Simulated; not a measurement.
# Ca8N4H4, revPBE: a self-consistent calculation at fixed positions

Program: an electronic-structure code (development build), plane waves with its own PAW datasets. The cell is a slab in vacuum. It was generated, and needn't be a real material.

## Input

Lengths are in Å, energies in eV and positions fractional. Keys for the starting density, mixing and convergence are left out.

```yaml
crystal:
  lattice:
    - [7.159001, 0.0, 0.0]
    - [3.48091, 5.997353, 0.0]
    - [0.0, 0.0, 21.71086714]
  atoms:
    - { symbol: Ca, position: [0.510319, 0.572858, 0.608491] }
    - { symbol: Ca, position: [0.331454, 0.926181, 0.4731466] }
    - { symbol: Ca, position: [0.363493, 0.357767, 0.47018948] }
    - { symbol: Ca, position: [0.865425, 0.381318, 0.46689501] }
    - { symbol: Ca, position: [0.065969, 0.572696, 0.60048505] }
    - { symbol: Ca, position: [0.853573, 0.947884, 0.47511447] }
    - { symbol: Ca, position: [0.493534, 0.093536, 0.60096448] }
    - { symbol: Ca, position: [0.022222, 0.076887, 0.5992481] }
    - { symbol: "N", position: [0.22906, 0.251897, 0.53782711] }
    - { symbol: "N", position: [0.683066, 0.220763, 0.54090275] }
    - { symbol: "N", position: [0.063827, 0.049843, 0.39660039] }
    - { symbol: "N", position: [0.213061, 0.726608, 0.54315478] }
    - { symbol: H, position: [0.537608, 0.566016, 0.39656164] }
    - { symbol: H, position: [0.04366, 0.55417, 0.39150901] }
    - { symbol: H, position: [0.691879, 0.756654, 0.54114665] }
    - { symbol: H, position: [0.528333, 0.062847, 0.39268669] }
kpoints:
  mp_grid: { grid: [3, 3, 1], shift: [0.5, 0.5, 0.0] }
magnetization:
  spin_polarized: false
scf:
  occupations: { method: fermi_dirac }
  lower_state_search: "off"
hamiltonian:
  pseudopotentials: { kind: paw }
  xc: revpbe
efield:
  axis: 3
  dipole_correction: true
basis:
  ecutwfc: 420
```

## Result

- Free energy: -16163.6557 eV per cell, -1010.2285 eV per atom (its zero depends on the PAW datasets)
- Energy extrapolated to zero smearing: -16163.4353 eV per cell
- Valence electrons: 104
- k-points at the start of the run: 5
- Spin: not polarised

Electrons near each atom are the smooth valence density's integral over a sphere (radii in Å: Ca 1.40, N 1.02, H 0.66). The spheres may overlap, only waves up to 11 Å⁻¹ are summed, and the values aren't ionic charges.

| Atom | Electrons |
|---|---|
| Ca 1 | 8.52 |
| Ca 2 | 8.58 |
| Ca 3 | 8.68 |
| Ca 4 | 8.44 |
| Ca 5 | 8.66 |
| Ca 6 | 8.60 |
| Ca 7 | 8.74 |
| Ca 8 | 8.55 |
| N 9 | 4.84 |
| N 10 | 4.75 |
| N 11 | 4.36 |
| N 12 | 4.73 |
| H 13 | 0.55 |
| H 14 | 0.54 |
| H 15 | 0.63 |
| H 16 | 0.56 |

Long-wave Fourier components of the smooth valence density, as the integral over the cell of the density times exp(-iG·r), in electrons:

| h k l | d, Å | Re | Im |
|---|---|---|---|
| 0 0 1 | 21.711 | -91.8 | 15.5 |
| 0 0 2 | 10.855 | 61.3 | -22.6 |
| 0 0 3 | 7.237 | -26.0 | 18.5 |
| 1 0 0 | 6.192 | 2.97 | -11.1 |
| 1 1 0 | 6.103 | 7.85 | 2.30 |
| 0 1 0 | 5.997 | 7.06 | -11.7 |
| 1 0 1 | 5.954 | -0.25 | 6.41 |
| 1 0 -1 | 5.954 | -5.18 | 12.9 |
| 1 1 1 | 5.875 | -10.4 | -2.26 |
| 1 1 -1 | 5.875 | -2.95 | -2.70 |
| 0 1 1 | 5.781 | -7.31 | 8.03 |
| 0 1 -1 | 5.781 | -6.06 | 14.2 |
| 0 0 4 | 5.428 | -1.20 | -5.94 |
| 1 0 2 | 5.378 | -2.23 | -1.32 |

This state isn't known to be the ground state.
